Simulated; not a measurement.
# Au3In3Pr3, PBE: a self-consistent calculation at fixed positions

Program: an electronic-structure code (development build), plane waves with its own PAW datasets. The cell is a known structure type with other elements put in, at an estimated volume. It was generated, and needn't be a real material.

## Input

Lengths are in Å, energies in eV and positions fractional. Keys for the starting density, mixing and convergence are left out.

```yaml
crystal:
  lattice:
    - [3.94089425, 6.82582691, 0.0]
    - [-3.94089425, 6.82582691, 0.0]
    - [0.0, 0.0, 4.12986926]
  atoms:
    - { symbol: Au, position: [0.3333, 0.3334, 0.0] }
    - { symbol: Au, position: [0.6667, 0.6666, 0.0] }
    - { symbol: In, position: [0.245, 0.755, 0.0] }
    - { symbol: In, position: [0.755, 0.0, 0.0] }
    - { symbol: In, position: [0.0, 0.245, 0.0] }
    - { symbol: Pr, position: [0.585, 0.415, 0.5], spin: 2.0 }
    - { symbol: Pr, position: [0.415, 0.0, 0.5], spin: 2.0 }
    - { symbol: Pr, position: [0.0, 0.585, 0.5], spin: 2.0 }
    - { symbol: Au, position: [0.0, 0.0, 0.5] }
kpoints:
  mp_grid: { grid: [3, 3, 4], shift: [0.0, 0.0, 0.5] }
magnetization:
  spin_polarized: true
scf:
  occupations: { method: fermi_dirac }
hamiltonian:
  pseudopotentials: { kind: paw }
  xc: pbe
basis:
  ecutwfc: 420
```

## Result

- Free energy: -77051.6840 eV per cell, -8561.2982 eV per atom (its zero depends on the PAW datasets)
- Energy extrapolated to zero smearing: -77051.3762 eV per cell
- Valence electrons: 135
- k-points at the start of the run: 18 (the crystal's symmetry wasn't imposed)
- Spin: collinear
- Total spin moment of the cell: about 6.8 μB

Electrons near each atom are the smooth valence density's integral over a sphere (radii in Å: Au 1.40, In 1.40, Pr 1.40). The spheres may overlap, only waves up to 11 Å⁻¹ are summed, and the values aren't ionic charges. The spin moments are the program's own, from other spheres that don't overlap.

| Atom | Electrons | Spin moment, μB |
|---|---|---|
| Au 1 | 17.90 | -0.01 |
| Au 2 | 17.90 | -0.01 |
| In 3 | 11.52 | -0.01 |
| In 4 | 11.52 | -0.01 |
| In 5 | 11.52 | -0.01 |
| Pr 6 | 10.42 | 2.17 |
| Pr 7 | 10.42 | 2.17 |
| Pr 8 | 10.42 | 2.17 |
| Au 9 | 17.96 | 0.00 |

Long-wave Fourier components of the smooth valence density, as its integral over the cell times exp(-iG·r), in electrons:

| h k l | d, Å | Re | Im |
|---|---|---|---|
| 0 1 0 | 6.826 | 4.45 | 0.00 |
| 1 0 0 | 6.826 | 4.47 | 0.00 |
| 1 1 0 | 6.826 | 4.46 | 0.00 |
| 0 0 1 | 4.130 | 19.1 | 0.00 |
| 1 -1 0 | 3.941 | 24.5 | 3.36 |
| 1 2 0 | 3.941 | 24.5 | 3.36 |
| 2 1 0 | 3.941 | 24.5 | -3.36 |
| 0 1 1 | 3.534 | -12.6 | 0.00 |
| 0 1 -1 | 3.534 | -12.6 | 0.00 |
| 1 0 1 | 3.534 | -12.5 | 0.00 |
| 1 0 -1 | 3.534 | -12.5 | 0.00 |
| 1 1 1 | 3.534 | -12.5 | 0.00 |
| 1 1 -1 | 3.534 | -12.5 | 0.00 |
| 0 2 0 | 3.413 | 4.57 | 0.00 |

This state isn't known to be the ground state. An open f shell has many self-consistent states, and a run often ends in a higher one.
